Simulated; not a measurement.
# HoSi2Be2, PBE: a self-consistent calculation at fixed positions

Program: an electronic-structure code (development build), plane waves with its own PAW datasets. The cell is a known structure type with other elements put in, then strained and with its atoms displaced. It was generated, and needn't be a real material.

## Input

Lengths are in Å, energies in eV and positions fractional. Keys for the starting density, mixing and convergence are left out.

```yaml
crystal:
  lattice:
    - [-0.062126, 3.661874, 0.049216]
    - [3.854839, -0.062126, 0.003543]
    - [1.891633, 1.734252, -5.156082]
  atoms:
    - { symbol: Ho, position: [0.976498, 0.987214, 0.007393], spin: -1.38 }
    - { symbol: Si, position: [0.364116, 0.367896, 0.264174] }
    - { symbol: Si, position: [0.636708, 0.622498, 0.754378] }
    - { symbol: Be, position: [0.756831, 0.243854, 0.488989] }
    - { symbol: Be, position: [0.224912, 0.742433, 0.498581] }
kpoints:
  mp_grid: { grid: [5, 5, 4], shift: [0.5, 0.0, 0.5] }
magnetization:
  spin_polarized: true
scf:
  occupations: { method: fermi_dirac, width: 0.1209 }
  lower_state_search: "off"
hamiltonian:
  pseudopotentials: { kind: paw }
  xc: pbe
basis:
  ecutwfc: 420
```

## Result

- Free energy: -12777.8328 eV per cell, -2555.5666 eV per atom (its zero depends on the PAW datasets)
- Valence electrons: 33
- Spin: collinear
- Total spin moment of the cell: about -3.5 μB

Electrons near each atom are the smooth valence density's integral over a sphere (radii in Å: Ho 1.40, Si 1.40, Be 1.31). The spheres may overlap, only waves up to 11 Å⁻¹ are summed, and the values aren't ionic charges. The spin moments are the program's own, from other spheres that don't overlap.

| Atom | Electrons | Spin moment, μB |
|---|---|---|
| Ho 1 | 19.01 | -3.52 |
| Si 2 | 3.65 | 0.00 |
| Si 3 | 3.55 | 0.01 |
| Be 4 | 2.19 | 0.00 |
| Be 5 | 2.16 | 0.00 |

Long-wave Fourier components of the smooth valence density, as its integral over the cell times exp(-iG·r), in electrons:

| h k l | d, Å | Re | Im |
|---|---|---|---|
| 0 0 1 | 5.181 | 14.8 | -0.92 |
| 0 1 0 | 3.615 | 12.7 | 1.14 |
| 0 1 1 | 3.609 | 12.7 | 0.59 |
| 1 0 0 | 3.479 | 12.8 | 2.21 |
| 1 0 1 | 3.423 | 12.3 | 1.63 |
| 1 -1 0 | 2.699 | 13.1 | 0.77 |
| 1 1 1 | 2.611 | 12.4 | 2.01 |
| 0 0 2 | 2.591 | 11.4 | -0.88 |
| 0 1 -1 | 2.575 | 13.0 | 1.61 |
| 0 1 2 | 2.569 | 13.0 | -0.24 |
| 1 0 -1 | 2.545 | 12.6 | 2.35 |
| 1 0 2 | 2.480 | 12.4 | 0.55 |
| 1 -1 -1 | 2.411 | 11.7 | 1.28 |
| 1 -1 1 | 2.376 | 11.7 | 0.26 |

This state isn't known to be the ground state. An open f shell has many self-consistent states, and a run often ends in a higher one.
